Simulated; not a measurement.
# K2OsO5Cl, a composed functional: a self-consistent calculation at fixed positions

Program: an electronic-structure code (development build), plane waves with its own PAW datasets. The cell is a crystal's, with a point defect. It was generated, and needn't be a real material.

## Input

Lengths are in Å, energies in eV and positions fractional. Keys for the starting density, mixing and convergence are left out.

```yaml
crystal:
  lattice:
    - [0.047216, 4.072271, 4.118072]
    - [4.132966, 0.013794, 4.151494]
    - [4.145988, 4.118715, 0.000772]
  atoms:
    - { symbol: K, position: [0.285229, 0.247608, 0.243341] }
    - { symbol: K, position: [0.774822, 0.746013, 0.756481] }
    - { symbol: Os, position: [0.980017, 0.012482, 0.020706] }
    - { symbol: O, position: [0.742144, 0.250408, 0.239703] }
    - { symbol: Cl, position: [0.234672, 0.762145, 0.234391] }
    - { symbol: O, position: [0.231373, 0.771588, 0.774019] }
    - { symbol: O, position: [0.692847, 0.303304, 0.754639] }
    - { symbol: O, position: [0.258938, 0.219511, 0.703196] }
    - { symbol: O, position: [0.79086, 0.772466, 0.249216] }
kpoints:
  mp_grid: { grid: [4, 4, 4], shift: [0.5, 0.0, 0.5] }
magnetization:
  spin_polarized: false
scf:
  occupations: { method: fermi_dirac, width: 0.084 }
  lower_state_search: "off"
hamiltonian:
  pseudopotentials: { kind: paw }
  xc:
    exchange: { pbe: { weight: 1.0, kappa: 1.166, mu: 0.1221 } }
    correlation: lyp
total_charge: 2
basis:
  ecutwfc: 420
```

## Result

- Free energy: -18116.8293 eV per cell, -2012.9810 eV per atom (its zero depends on the PAW datasets)
- Energy extrapolated to zero smearing: -18116.6950 eV per cell
- Valence electrons: 69
- k-points at the start of the run: 32
- Spin: not polarised

Electrons near each atom are the smooth valence density's integral over a sphere (radii in Å: K 1.40, Os 1.40, O 0.95, Cl 1.28). The spheres may overlap, only waves up to 11 Å⁻¹ are summed, and the values aren't ionic charges.

| Atom | Electrons |
|---|---|
| K 1 | 7.86 |
| K 2 | 7.82 |
| Os 3 | 15.77 |
| O 4 | 5.41 |
| Cl 5 | 6.63 |
| O 6 | 5.30 |
| O 7 | 5.17 |
| O 8 | 5.28 |
| O 9 | 5.51 |

Long-wave Fourier components of the smooth valence density, as its integral over the cell times exp(-iG·r), in electrons:

| h k l | d, Å | Re | Im |
|---|---|---|---|
| 1 1 1 | 4.773 | 18.3 | -0.81 |
| 0 0 1 | 4.772 | 12.8 | -1.77 |
| 0 1 0 | 4.751 | 13.0 | -0.78 |
| 1 0 0 | 4.700 | 11.4 | 1.29 |
| 1 1 0 | 4.134 | 8.82 | 4.29 |
| 0 1 1 | 4.115 | 7.21 | -1.48 |
| 1 0 1 | 4.088 | 9.23 | 0.00 |
| 1 2 1 | 2.929 | 10.1 | -3.63 |
| 1 1 2 | 2.922 | 9.58 | -2.40 |
| 0 1 -1 | 2.919 | 11.2 | 3.46 |
| 1 0 -1 | 2.905 | 8.62 | 3.42 |
| 2 1 1 | 2.895 | 11.6 | -3.85 |
| 1 -1 0 | 2.879 | 11.4 | -6.49 |
| 1 2 0 | 2.497 | 4.15 | -0.87 |

This state isn't known to be the ground state.
